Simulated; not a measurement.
# SnPr3, PBE: a self-consistent calculation at fixed positions

Program: an electronic-structure code (development build), plane waves with its own PAW datasets. The cell matches entry 1538089 of the Crystallography Open Database, at 1.012 times its volume per atom.

## Input

Lengths are in Å, energies in eV and positions fractional. Keys for the starting density, mixing and convergence are left out.

```yaml
crystal:
  lattice:
    - [5.00981718, 0.0, 0.0]
    - [0.0, 5.00981718, 0.0]
    - [0.0, 0.0, 5.00981718]
  atoms:
    - { symbol: Sn, position: [0.0, 0.0, 0.0] }
    - { symbol: Pr, position: [0.0, 0.5, 0.5], spin: 2.0 }
    - { symbol: Pr, position: [0.5, 0.0, 0.5], spin: 2.0 }
    - { symbol: Pr, position: [0.5, 0.5, 0.0], spin: 2.0 }
kpoints:
  mp_grid: { grid: [4, 4, 4], shift: [0.0, 0.0, 0.0] }
magnetization:
  spin_polarized: true
scf:
  occupations: { method: tetrahedron }
hamiltonian:
  pseudopotentials: { kind: paw }
  xc: pbe
basis:
  ecutwfc: 420
```

## Result

- Free energy: -26829.5647 eV per cell, -6707.3912 eV per atom (its zero depends on the PAW datasets)
- Valence electrons: 53
- k-points at the start of the run: 36 (the crystal's symmetry wasn't imposed)
- Spin: collinear
- Total spin moment of the cell: about 8.8 μB

Electrons near each atom are the smooth valence density's integral over a sphere (radii in Å: Sn 1.40, Pr 1.40). The spheres may overlap, only waves up to 11 Å⁻¹ are summed, and the values aren't ionic charges. The spin moments are the program's own, from other spheres that don't overlap.

| Atom | Electrons | Spin moment, μB |
|---|---|---|
| Sn 1 | 12.27 | -0.07 |
| Pr 2 | 10.51 | 2.64 |
| Pr 3 | 10.51 | 2.64 |
| Pr 4 | 10.51 | 2.64 |

Long-wave Fourier components of the smooth valence density, as its integral over the cell times exp(-iG·r), in electrons:

| h k l | d, Å | Re | Im |
|---|---|---|---|
| 0 0 1 | 5.010 | 1.98 | 0.00 |
| 0 1 0 | 5.010 | 1.98 | 0.00 |
| 1 0 0 | 5.010 | 1.98 | 0.00 |
| 0 1 1 | 3.542 | 2.50 | 0.00 |
| 0 1 -1 | 3.542 | 2.52 | 0.00 |
| 1 0 1 | 3.542 | 2.51 | 0.00 |
| 1 0 -1 | 3.542 | 2.51 | 0.00 |
| 1 1 0 | 3.542 | 2.51 | 0.00 |
| 1 -1 0 | 3.542 | 2.52 | 0.00 |
| 1 1 1 | 2.892 | 23.8 | 0.00 |
| 1 1 -1 | 2.892 | 23.8 | 0.00 |
| 1 -1 1 | 2.892 | 23.8 | 0.00 |
| 1 -1 -1 | 2.892 | 23.8 | 0.00 |
| 0 0 2 | 2.505 | 19.5 | 0.00 |

This state isn't known to be the ground state. An open f shell has many self-consistent states, and a run often ends in a higher one.
